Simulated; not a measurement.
# BiCl4, r2SCAN: a self-consistent calculation at fixed positions

Program: an electronic-structure code (development build), plane waves with its own PAW datasets. The system is an isolated atom, molecule or cluster in a periodic box.

## Input

Lengths are in Å, energies in eV and positions fractional. Keys for the starting density, mixing and convergence are left out.

```yaml
crystal:
  lattice:
    - [13.553276, 0.0, 0.0]
    - [0.0, 13.553276, 0.0]
    - [0.0, 0.0, 13.553276]
  atoms:
    - { symbol: Bi, position: [0.5, 0.5, 0.5] }
    - { symbol: Cl, position: [0.604934324, 0.604934324, 0.604934324] }
    - { symbol: Cl, position: [0.604934324, 0.395065676, 0.395065676] }
    - { symbol: Cl, position: [0.395065676, 0.604934324, 0.395065676] }
    - { symbol: Cl, position: [0.395065676, 0.395065676, 0.604934324] }
kpoints:
  mp_grid: { grid: [1, 1, 1], shift: [0.0, 0.0, 0.0] }
magnetization:
  spin_polarized: false
scf:
  occupations: { method: fermi_dirac }
  lower_state_search: "off"
hamiltonian:
  pseudopotentials: { kind: paw }
  xc: r2scan
basis:
  ecutwfc: 500
```

## Result

- Free energy: -16748.4936 eV per cell, -3349.6987 eV per atom (its zero depends on the PAW datasets)
- Energy extrapolated to zero smearing: -16748.4243 eV per cell
- Valence electrons: 43
- k-points at the start of the run: 1
- Spin: not polarised

Electrons near each atom are the smooth valence density's integral over a sphere (radii in Å: Bi 1.40, Cl 1.28). The spheres may overlap, only waves up to 11 Å⁻¹ are summed, and the values aren't ionic charges.

| Atom | Electrons |
|---|---|
| Bi 1 | 12.71 |
| Cl 2 | 6.15 |
| Cl 3 | 6.15 |
| Cl 4 | 6.15 |
| Cl 5 | 6.15 |

Long-wave Fourier components of the smooth valence density, as its integral over the cell times exp(-iG·r), in electrons:

| h k l | d, Å | Re | Im |
|---|---|---|---|
| 0 0 1 | 13.553 | -35.7 | 0.00 |
| 0 1 0 | 13.553 | -35.7 | 0.00 |
| 1 0 0 | 13.553 | -35.7 | 0.00 |
| 0 1 1 | 9.584 | 30.0 | 0.00 |
| 0 1 -1 | 9.584 | 30.0 | 0.00 |
| 1 0 1 | 9.584 | 30.0 | 0.00 |
| 1 0 -1 | 9.584 | 30.0 | 0.00 |
| 1 1 0 | 9.584 | 30.0 | 0.00 |
| 1 -1 0 | 9.584 | 30.0 | 0.00 |
| 1 1 1 | 7.825 | -25.6 | -5.83 |
| 1 1 -1 | 7.825 | -25.6 | 5.83 |
| 1 -1 1 | 7.825 | -25.6 | 5.83 |
| 1 -1 -1 | 7.825 | -25.6 | -5.83 |
| 0 0 2 | 6.777 | 18.8 | 0.00 |

This state isn't known to be the ground state.
